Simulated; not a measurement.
# Mn2Sn2Ir2Na3SO4P, a composed functional: a self-consistent calculation at fixed positions

Program: an electronic-structure code (development build), plane waves with its own PAW datasets. The cell is a stack of two films. It was generated, and needn't be a real material.

## Input

Lengths are in Å, energies in eV and positions fractional. Keys for the starting density, mixing and convergence are left out.

```yaml
crystal:
  lattice:
    - [5.576737, 0.040333, -0.05711]
    - [-0.043976, 4.675269, 0.035586]
    - [-0.101608, 0.073964, 9.968784]
  atoms:
    - { symbol: Mn, position: [0.162277, 0.363544, 0.102618] }
    - { symbol: Mn, position: [0.662738, 0.869755, 0.348329] }
    - { symbol: Sn, position: [0.428293, 0.829216, 0.115834] }
    - { symbol: Sn, position: [0.921933, 0.31922, 0.351151] }
    - { symbol: Ir, position: [0.664977, 0.364957, 0.116126] }
    - { symbol: Ir, position: [0.169084, 0.832371, 0.35016] }
    - { symbol: Na, position: [0.074461, 0.361899, 0.638664] }
    - { symbol: Na, position: [0.059016, 0.845786, 0.874681] }
    - { symbol: Na, position: [0.568612, 0.866449, 0.64154] }
    - { symbol: S, position: [0.073953, 0.860686, 0.636537] }
    - { symbol: O, position: [0.883694, 0.679847, 0.55429] }
    - { symbol: O, position: [0.251541, 0.688563, 0.716704] }
    - { symbol: O, position: [0.239508, 0.032834, 0.555129] }
    - { symbol: O, position: [0.890277, 0.031231, 0.715049] }
    - { symbol: P, position: [0.559826, 0.342321, 0.875054] }
kpoints:
  mp_grid: { grid: [3, 4, 2], shift: [0.5, 0.5, 0.5] }
magnetization:
  spin_polarized: false
scf:
  occupations: { method: methfessel_paxton, width: 0.2388 }
  lower_state_search: "off"
hamiltonian:
  pseudopotentials: { kind: paw }
  xc: { exchange: r2scan, correlation: pbe }
basis:
  ecutwfc: 500
```

## Result

- Free energy: -52168.9445 eV per cell, -3477.9296 eV per atom (its zero depends on the PAW datasets)
- Energy extrapolated to zero smearing: -52168.9531 eV per cell
- Valence electrons: 154
- k-points at the start of the run: 12
- Spin: not polarised

Electrons near each atom are the smooth valence density's integral over a sphere (radii in Å: Mn 1.40, Sn 1.40, Ir 1.40, Na 1.40, S 1.32, O 0.95, P 1.39). The spheres may overlap, only waves up to 11 Å⁻¹ are summed, and the values aren't ionic charges.

| Atom | Electrons |
|---|---|
| Mn 1 | 14.06 |
| Mn 2 | 14.21 |
| Sn 3 | 12.38 |
| Sn 4 | 12.40 |
| Ir 5 | 15.91 |
| Ir 6 | 15.86 |
| Na 7 | 9.50 |
| Na 8 | 8.71 |
| Na 9 | 8.76 |
| S 10 | 9.65 |
| O 11 | 5.90 |
| O 12 | 6.03 |
| O 13 | 6.04 |
| O 14 | 5.98 |
| P 15 | 4.19 |

Long-wave Fourier components of the smooth valence density, as its integral over the cell times exp(-iG·r), in electrons:

| h k l | d, Å | Re | Im |
|---|---|---|---|
| 0 0 1 | 9.966 | -10.9 | -21.6 |
| 1 0 0 | 5.576 | 15.9 | -7.26 |
| 0 0 2 | 4.983 | -10.7 | -20.5 |
| 1 0 -1 | 4.909 | -24.4 | -13.8 |
| 1 0 1 | 4.824 | -11.0 | 6.73 |
| 0 1 0 | 4.675 | 10.0 | 15.0 |
| 0 1 1 | 4.257 | -24.9 | -10.7 |
| 0 1 -1 | 4.208 | -11.4 | -23.7 |
| 1 0 -2 | 3.754 | 6.19 | -16.9 |
| 1 0 2 | 3.679 | -11.6 | 11.0 |
| 1 -1 0 | 3.586 | -17.8 | 9.91 |
| 1 1 0 | 3.579 | 1.91 | -14.3 |
| 0 1 2 | 3.436 | -22.7 | 9.99 |
| 1 -1 -1 | 3.401 | -2.08 | -17.0 |

This state isn't known to be the ground state.
